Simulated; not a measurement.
# Bi4Sn2Sb4, r2SCAN: a self-consistent calculation at fixed positions

Program: an electronic-structure code (development build), plane waves with its own PAW datasets. The cell is a known structure type with other elements put in, then strained and with its atoms displaced. It was generated, and needn't be a real material.

## Input

Lengths are in Å, energies in eV and positions fractional. Keys for the starting density, mixing and convergence are left out.

```yaml
crystal:
  lattice:
    - [0.016259, -0.019282, 6.712561]
    - [6.751924, -3.611183, 3.382997]
    - [6.794667, 3.721795, -3.350268]
  atoms:
    - { symbol: Bi, position: [0.326593, 0.021324, 0.683826] }
    - { symbol: Bi, position: [0.672827, 0.990458, 0.291451] }
    - { symbol: Bi, position: [0.217219, 0.677959, 0.015572] }
    - { symbol: Bi, position: [0.81763, 0.318598, 0.990931] }
    - { symbol: Sn, position: [0.25251, 0.502564, 0.501712] }
    - { symbol: Sn, position: [0.737232, 0.529362, 0.472813] }
    - { symbol: Sb, position: [0.320489, 0.765968, 0.423027] }
    - { symbol: Sb, position: [0.672933, 0.243646, 0.574512] }
    - { symbol: Sb, position: [0.163936, 0.429339, 0.771939] }
    - { symbol: Sb, position: [0.806535, 0.587741, 0.228411] }
kpoints:
  mp_grid: { grid: [4, 3, 3], shift: [0.5, 0.0, 0.0] }
magnetization:
  spin_polarized: false
scf:
  occupations: { method: gaussian, width: 0.0202 }
  lower_state_search: "off"
hamiltonian:
  pseudopotentials: { kind: paw }
  xc: r2scan
basis:
  ecutwfc: 500
```

## Result

- Free energy: -87705.5577 eV per cell, -8770.5558 eV per atom (its zero depends on the PAW datasets)
- Energy extrapolated to zero smearing: -87705.5564 eV per cell
- Valence electrons: 148
- k-points at the start of the run: 18
- Spin: not polarised

Electrons near each atom are the smooth valence density's integral over a sphere (radii in Å: Bi 1.40, Sn 1.40, Sb 1.40). The spheres may overlap, only waves up to 11 Å⁻¹ are summed, and the values aren't ionic charges.

| Atom | Electrons |
|---|---|
| Bi 1 | 12.64 |
| Bi 2 | 12.65 |
| Bi 3 | 12.65 |
| Bi 4 | 12.63 |
| Sn 5 | 12.94 |
| Sn 6 | 13.09 |
| Sb 7 | 13.41 |
| Sb 8 | 13.31 |
| Sb 9 | 13.27 |
| Sb 10 | 13.49 |

Long-wave Fourier components of the smooth valence density, as its integral over the cell times exp(-iG·r), in electrons:

| h k l | d, Å | Re | Im |
|---|---|---|---|
| 0 1 1 | 6.773 | 29.0 | -1.40 |
| 0 0 1 | 6.479 | -26.8 | -3.28 |
| 0 1 0 | 6.392 | -30.6 | 2.53 |
| 1 1 0 | 6.026 | 4.85 | -2.27 |
| 1 0 -1 | 6.003 | -9.03 | -1.24 |
| 1 1 -1 | 4.959 | 2.76 | 0.62 |
| 1 0 0 | 4.931 | -5.01 | -0.08 |
| 1 0 -2 | 4.015 | -5.63 | -5.26 |
| 1 1 1 | 4.014 | -2.51 | -1.56 |
| 1 2 0 | 3.987 | 4.85 | 1.35 |
| 1 -1 -1 | 3.959 | -0.56 | 6.29 |
| 0 1 2 | 3.870 | -37.2 | -3.87 |
| 0 2 1 | 3.814 | -31.6 | 2.97 |
| 1 2 1 | 3.755 | 3.12 | 2.02 |

This state isn't known to be the ground state.
